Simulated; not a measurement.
# Zn2S8Sc4, PBE: a self-consistent calculation at fixed positions

Program: an electronic-structure code (development build), plane waves with its own PAW datasets. The cell is a known structure type with other elements put in, then strained and with its atoms displaced. It was generated, and needn't be a real material.

## Input

Lengths are in Å, energies in eV and positions fractional. Keys for the starting density, mixing and convergence are left out.

```yaml
crystal:
  lattice:
    - [0.011423, 5.506855, 5.327534]
    - [5.21458, 0.094932, 5.244025]
    - [5.293196, 5.501963, 0.016315]
  atoms:
    - { symbol: Zn, position: [0.11904, 0.128723, 0.125434] }
    - { symbol: Zn, position: [0.863268, 0.870446, 0.88629] }
    - { symbol: S, position: [0.252436, 0.249577, 0.254907] }
    - { symbol: S, position: [0.270019, 0.741848, 0.746456] }
    - { symbol: S, position: [0.248468, 0.266647, 0.735203] }
    - { symbol: S, position: [0.747579, 0.264683, 0.742833] }
    - { symbol: S, position: [0.74181, 0.247888, 0.253368] }
    - { symbol: S, position: [0.742288, 0.741656, 0.749842] }
    - { symbol: S, position: [0.242261, 0.74319, 0.256311] }
    - { symbol: S, position: [0.745648, 0.742966, 0.261272] }
    - { symbol: Sc, position: [0.499338, 0.50571, 0.494425] }
    - { symbol: Sc, position: [0.999774, 0.498819, 0.497894] }
    - { symbol: Sc, position: [0.499075, 0.494775, 0.005993] }
    - { symbol: Sc, position: [0.495468, 0.000743, 0.503695] }
kpoints:
  mp_grid: { grid: [3, 3, 3], shift: [0.0, 0.5, 0.0] }
magnetization:
  spin_polarized: false
scf:
  occupations: { method: fermi_dirac, width: 0.0129 }
  lower_state_search: "off"
hamiltonian:
  pseudopotentials: { kind: paw }
  xc: pbe
basis:
  ecutwfc: 420
```

## Result

- Free energy: -22420.0214 eV per cell, -1601.4301 eV per atom (its zero depends on the PAW datasets)
- Energy extrapolated to zero smearing: -22420.0214 eV per cell
- Valence electrons: 116
- k-points at the start of the run: 14
- Spin: not polarised

Electrons near each atom are the smooth valence density's integral over a sphere (radii in Å: Zn 1.40, S 1.32, Sc 1.40). The spheres may overlap, only waves up to 11 Å⁻¹ are summed, and the values aren't ionic charges.

| Atom | Electrons |
|---|---|
| Zn 1 | 11.29 |
| Zn 2 | 11.21 |
| S 3 | 5.40 |
| S 4 | 5.38 |
| S 5 | 5.39 |
| S 6 | 5.39 |
| S 7 | 5.40 |
| S 8 | 5.39 |
| S 9 | 5.40 |
| S 10 | 5.41 |
| Sc 11 | 9.50 |
| Sc 12 | 9.51 |
| Sc 13 | 9.48 |
| Sc 14 | 9.48 |

Long-wave Fourier components of the smooth valence density, as its integral over the cell times exp(-iG·r), in electrons:

| h k l | d, Å | Re | Im |
|---|---|---|---|
| 1 1 1 | 6.193 | 4.77 | -0.12 |
| 1 0 0 | 6.179 | -4.71 | 0.52 |
| 0 0 1 | 6.172 | -4.41 | -1.14 |
| 0 1 0 | 6.051 | -5.46 | -0.02 |
| 1 0 1 | 5.456 | 0.28 | 0.13 |
| 1 1 0 | 5.277 | -0.90 | -0.57 |
| 0 1 1 | 5.247 | 0.19 | -0.36 |
| 2 1 1 | 3.829 | -18.6 | -1.90 |
| 1 1 2 | 3.814 | -18.6 | 0.33 |
| 0 1 -1 | 3.758 | 18.5 | 0.55 |
| 1 -1 0 | 3.750 | 18.4 | 1.25 |
| 1 0 -1 | 3.745 | 18.4 | 2.32 |
| 1 2 1 | 3.697 | -18.4 | -0.86 |
| 2 1 2 | 3.297 | -25.6 | -0.82 |

This state isn't known to be the ground state.
